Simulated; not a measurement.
# PbCu6O8, PBE +U: a self-consistent calculation at fixed positions

Program: an electronic-structure code (development build), plane waves with its own PAW datasets. The cell is strained, with displaced atoms. It was generated, and needn't be a real material.

## Input

Lengths are in Å, energies in eV and positions fractional. Keys for the starting density, mixing and convergence are left out.

```yaml
crystal:
  lattice:
    - [-0.000301, 4.335033, 4.340768]
    - [4.334481, 0.002931, 4.337536]
    - [4.334187, 4.331506, 0.003225]
  atoms:
    - { symbol: Pb, position: [0.975965, 0.996278, 0.047057], spin: 0.0 }
    - { symbol: Cu, position: [0.431658, 0.022232, 0.999877], spin: 1.0 }
    - { symbol: Cu, position: [0.454554, 0.980459, 0.509648], spin: 1.0 }
    - { symbol: Cu, position: [0.054444, 0.470742, 0.488521], spin: 1.0 }
    - { symbol: Cu, position: [0.002778, 0.525995, 0.99462], spin: 1.0 }
    - { symbol: Cu, position: [0.547187, 0.475676, 0.987983], spin: 1.0 }
    - { symbol: Cu, position: [0.007572, 0.995257, 0.514317], spin: 1.0 }
    - { symbol: O, position: [0.268733, 0.237039, 0.256185], spin: 0.0 }
    - { symbol: O, position: [0.748152, 0.719436, 0.786691], spin: 0.0 }
    - { symbol: O, position: [0.767752, 0.251391, 0.245977], spin: 0.0 }
    - { symbol: O, position: [0.221137, 0.759646, 0.264437], spin: 0.0 }
    - { symbol: O, position: [0.26343, 0.71946, 0.796436], spin: 0.0 }
    - { symbol: O, position: [0.735313, 0.233134, 0.767074], spin: 0.0 }
    - { symbol: O, position: [0.28031, 0.221827, 0.759575], spin: 0.0 }
    - { symbol: O, position: [0.777074, 0.754223, 0.226188], spin: 0.0 }
kpoints:
  mp_grid: { grid: [4, 4, 4], shift: [0.5, 0.5, 0.0] }
magnetization:
  spin_polarized: true
scf:
  occupations: { method: fermi_dirac }
hamiltonian:
  pseudopotentials: { kind: paw }
  xc: pbe
  hubbard:
    projectors: atomic
    sites: [{ species: Cu, l: d, u: 6.52, j: 0.56 }]
basis:
  ecutwfc: 420
```

## Result

- Free energy: -56173.9931 eV per cell, -3744.9329 eV per atom (its zero depends on the PAW datasets)
- Energy extrapolated to zero smearing: -56173.8484 eV per cell
- Valence electrons: 176
- k-points at the start of the run: 32
- Spin: collinear
- Total spin moment of the cell: about 1.0 μB

Electrons near each atom are the smooth valence density's integral over a sphere (radii in Å: Pb 1.40, Cu 1.40, O 0.95). The spheres may overlap, only waves up to 11 Å⁻¹ are summed, and the values aren't ionic charges. The spin moments are the program's own, from other spheres that don't overlap.

| Atom | Electrons | Spin moment, μB |
|---|---|---|
| Pb 1 | 12.77 | 0.00 |
| Cu 2 | 19.23 | 0.24 |
| Cu 3 | 18.75 | 0.05 |
| Cu 4 | 18.61 | 0.05 |
| Cu 5 | 18.82 | 0.14 |
| Cu 6 | 18.89 | 0.04 |
| Cu 7 | 18.51 | 0.01 |
| O 8 | 5.60 | 0.05 |
| O 9 | 5.50 | 0.08 |
| O 10 | 5.64 | 0.02 |
| O 11 | 5.67 | 0.04 |
| O 12 | 5.58 | 0.04 |
| O 13 | 5.52 | 0.03 |
| O 14 | 5.65 | 0.12 |
| O 15 | 5.67 | 0.05 |

Long-wave Fourier components of the smooth valence density, as the integral over the cell of the density times exp(-iG·r), in electrons:

| h k l | d, Å | Re | Im |
|---|---|---|---|
| 1 0 0 | 5.008 | 12.3 | -11.9 |
| 1 1 1 | 5.007 | 10.7 | 1.25 |
| 0 1 0 | 5.003 | 11.3 | -2.52 |
| 0 0 1 | 5.003 | 14.1 | -0.24 |
| 1 1 0 | 4.338 | -20.7 | -4.81 |
| 0 1 1 | 4.335 | -23.4 | -1.49 |
| 1 0 1 | 4.332 | -21.1 | 3.67 |
| 2 1 1 | 3.067 | -22.4 | 2.34 |
| 1 0 -1 | 3.066 | -19.7 | 16.5 |
| 1 2 1 | 3.066 | -23.8 | -0.52 |
| 1 -1 0 | 3.064 | -18.8 | -14.9 |
| 1 1 2 | 3.064 | -21.0 | -11.4 |
| 0 1 -1 | 3.063 | -22.3 | 2.21 |
| 2 1 0 | 2.616 | 4.61 | 33.9 |

This state isn't known to be the ground state.
